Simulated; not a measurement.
# AgSbLi2, r2SCAN: a self-consistent calculation at fixed positions

Program: an electronic-structure code (development build), plane waves with its own PAW datasets. The cell is a known structure type with other elements put in, then strained and with its atoms displaced. It was generated, and needn't be a real material.

## Input

Lengths are in Å, energies in eV and positions fractional. Keys for the starting density, mixing and convergence are left out.

```yaml
crystal:
  lattice:
    - [0.079473, 3.204735, 3.288602]
    - [3.287709, 0.09833, 3.269745]
    - [3.339253, 3.237421, 0.046786]
  atoms:
    - { symbol: Ag, position: [0.792253, 0.719587, 0.694435] }
    - { symbol: Sb, position: [0.965906, 0.02428, 0.024558] }
    - { symbol: Li, position: [0.229363, 0.295959, 0.289965] }
    - { symbol: Li, position: [0.460074, 0.526432, 0.572275] }
kpoints:
  mp_grid: { grid: [5, 5, 5], shift: [0.0, 0.5, 0.0] }
magnetization:
  spin_polarized: false
scf:
  occupations: { method: fermi_dirac, width: 0.0747 }
  lower_state_search: "off"
hamiltonian:
  pseudopotentials: { kind: paw }
  xc: r2scan
basis:
  ecutwfc: 500
```

## Result

- Free energy: -14514.7495 eV per cell, -3628.6874 eV per atom (its zero depends on the PAW datasets)
- Energy extrapolated to zero smearing: -14514.7494 eV per cell
- Valence electrons: 40
- k-points at the start of the run: 63
- Spin: not polarised

Electrons near each atom are the smooth valence density's integral over a sphere (radii in Å: Ag 1.40, Sb 1.40, Li 1.40). The spheres may overlap, only waves up to 11 Å⁻¹ are summed, and the values aren't ionic charges.

| Atom | Electrons |
|---|---|
| Ag 1 | 18.31 |
| Sb 2 | 13.37 |
| Li 3 | 2.83 |
| Li 4 | 2.74 |

Long-wave Fourier components of the smooth valence density, as the integral over the cell of the density times exp(-iG·r), in electrons:

| h k l | d, Å | Re | Im |
|---|---|---|---|
| 1 1 1 | 3.820 | 13.5 | -12.3 |
| 0 0 1 | 3.747 | 3.08 | 10.9 |
| 1 0 0 | 3.696 | 12.2 | 13.5 |
| 0 1 0 | 3.666 | 4.92 | 10.9 |
| 0 1 1 | 3.272 | -2.46 | -9.94 |
| 1 1 0 | 3.255 | -3.81 | 2.07 |
| 1 0 1 | 3.170 | -3.83 | -0.69 |
| 1 1 2 | 2.324 | 17.1 | 2.04 |
| 1 2 1 | 2.317 | 18.2 | 1.00 |
| 1 0 -1 | 2.299 | 17.1 | -1.67 |
| 2 1 1 | 2.294 | 19.7 | 0.27 |
| 0 1 -1 | 2.248 | 19.3 | -1.12 |
| 1 -1 0 | 2.232 | 17.5 | -0.62 |
| 1 2 2 | 1.997 | -2.78 | 3.81 |

This state isn't known to be the ground state.
